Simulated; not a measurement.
# N4AsB, r2SCAN: a self-consistent calculation at fixed positions

Program: an electronic-structure code (development build), plane waves with its own PAW datasets. The cell is a known structure type with other elements put in, then strained and with its atoms displaced. It was generated, and needn't be a real material.

## Input

Lengths are in Å, energies in eV and positions fractional. Keys for the starting density, mixing and convergence are left out.

```yaml
crystal:
  lattice:
    - [0.000941, 4.509397, 0.005896]
    - [4.502969, 0.000941, 0.043281]
    - [2.218936, 2.250671, -3.400327]
  atoms:
    - { symbol: "N", position: [0.39821, 0.297662, 0.707191] }
    - { symbol: "N", position: [0.716682, 0.164947, 0.270944] }
    - { symbol: "N", position: [0.820978, 0.924498, 0.777075] }
    - { symbol: "N", position: [0.04235, 0.597875, 0.245424] }
    - { symbol: As, position: [0.017867, 0.013683, 0.001816] }
    - { symbol: B, position: [0.757588, 0.252282, 0.53017] }
kpoints:
  mp_grid: { grid: [5, 5, 5], shift: [0.0, 0.5, 0.5] }
magnetization:
  spin_polarized: false
scf:
  occupations: { method: fermi_dirac }
  lower_state_search: "off"
hamiltonian:
  pseudopotentials: { kind: paw }
  xc: r2scan
basis:
  ecutwfc: 500
```

## Result

- Free energy: -6551.7785 eV per cell, -1091.9631 eV per atom (its zero depends on the PAW datasets)
- Energy extrapolated to zero smearing: -6551.6943 eV per cell
- Valence electrons: 38
- k-points at the start of the run: 63
- Spin: not polarised

Electrons near each atom are the smooth valence density's integral over a sphere (radii in Å: N 1.02, As 1.40, B 1.15). The spheres may overlap, only waves up to 11 Å⁻¹ are summed, and the values aren't ionic charges.

| Atom | Electrons |
|---|---|
| N 1 | 5.24 |
| N 2 | 4.93 |
| N 3 | 4.86 |
| N 4 | 5.00 |
| As 5 | 16.49 |
| B 6 | 4.70 |

Long-wave Fourier components of the smooth valence density, as its integral over the cell times exp(-iG·r), in electrons:

| h k l | d, Å | Re | Im |
|---|---|---|---|
| 0 1 0 | 3.796 | 12.1 | -5.64 |
| 1 0 0 | 3.771 | 12.5 | 4.32 |
| 1 0 1 | 3.762 | 13.5 | -6.58 |
| 0 1 1 | 3.729 | 12.6 | 5.84 |
| 0 0 1 | 3.424 | 8.47 | 0.08 |
| 1 1 1 | 3.187 | 6.95 | -3.91 |
| 1 -1 0 | 3.186 | 7.93 | -0.24 |
| 1 1 0 | 2.351 | 8.31 | 7.26 |
| 1 -1 1 | 2.346 | 9.02 | 9.02 |
| 1 -1 -1 | 2.319 | 9.11 | -8.42 |
| 1 1 2 | 2.315 | 9.56 | -9.44 |
| 2 0 1 | 2.255 | 2.03 | -3.10 |
| 0 2 1 | 2.251 | 1.83 | -1.69 |
| 0 1 -1 | 2.052 | 7.17 | -0.91 |

This state isn't known to be the ground state.
